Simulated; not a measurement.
# Er5As4, a composed functional: a self-consistent calculation at fixed positions

Program: an electronic-structure code (development build), plane waves with its own PAW datasets. The cell is a known structure type with other elements put in, at an estimated volume. It was generated, and needn't be a real material.

## Input

Lengths are in Å, energies in eV and positions fractional. Keys for the starting density, mixing and convergence are left out.

```yaml
crystal:
  lattice:
    - [0.0, 0.0, 3.703075]
    - [5.289375, -5.289375, 1.851538]
    - [5.289375, 5.289375, -1.851538]
  atoms:
    - { symbol: Er, position: [0.0, 0.0, 0.0] }
    - { symbol: As, position: [0.284, 0.7678, 0.3358] }
    - { symbol: As, position: [0.0518, 0.6642, 0.7678] }
    - { symbol: As, position: [0.716, 0.2322, 0.6642] }
    - { symbol: As, position: [0.9482, 0.3358, 0.2322] }
    - { symbol: Er, position: [0.3682, 0.9368, 0.6732] }
    - { symbol: Er, position: [0.305, 0.3268, 0.9368] }
    - { symbol: Er, position: [0.6318, 0.0632, 0.3268] }
    - { symbol: Er, position: [0.695, 0.6732, 0.0632] }
kpoints:
  mp_grid: { grid: [5, 3, 3], shift: [0.5, 0.0, 0.0] }
magnetization:
  spin_polarized: false
scf:
  occupations: { method: fermi_dirac }
  lower_state_search: "off"
hamiltonian:
  pseudopotentials: { kind: paw }
  xc: { exchange: { pbe: 0.23, rpbe: 0.77 }, correlation: lda }
basis:
  ecutwfc: 420
```

## Result

- Free energy: -80465.2137 eV per cell, -8940.5793 eV per atom (its zero depends on the PAW datasets)
- Energy extrapolated to zero smearing: -80464.0261 eV per cell
- Valence electrons: 170
- k-points at the start of the run: 23
- Spin: not polarised

Electrons near each atom are the smooth valence density's integral over a sphere (radii in Å: Er 1.40, As 1.40). The spheres may overlap, only waves up to 11 Å⁻¹ are summed, and the values aren't ionic charges.

| Atom | Electrons |
|---|---|
| Er 1 | 20.32 |
| As 2 | 14.24 |
| As 3 | 14.24 |
| As 4 | 14.24 |
| As 5 | 14.24 |
| Er 6 | 20.22 |
| Er 7 | 20.22 |
| Er 8 | 20.22 |
| Er 9 | 20.22 |

Long-wave Fourier components of the smooth valence density, as its integral over the cell times exp(-iG·r), in electrons:

| h k l | d, Å | Re | Im |
|---|---|---|---|
| 0 0 1 | 7.480 | 27.5 | 0.00 |
| 0 1 0 | 7.480 | 27.5 | 0.00 |
| 0 1 -1 | 5.289 | -16.2 | 0.00 |
| 0 1 1 | 5.289 | -16.2 | 0.00 |
| 0 0 2 | 3.740 | -12.6 | 0.00 |
| 0 2 0 | 3.740 | -12.6 | 0.00 |
| 0 1 -2 | 3.345 | -7.63 | 0.00 |
| 0 1 2 | 3.345 | 4.95 | 0.00 |
| 0 2 -1 | 3.345 | 4.95 | 0.00 |
| 0 2 1 | 3.345 | -7.63 | 0.00 |
| 1 1 -2 | 2.916 | 37.4 | 0.00 |
| 1 0 1 | 2.916 | 37.4 | 0.00 |
| 1 0 -2 | 2.916 | -18.3 | 0.00 |
| 1 2 -1 | 2.916 | -18.3 | 0.00 |

This state isn't known to be the ground state.
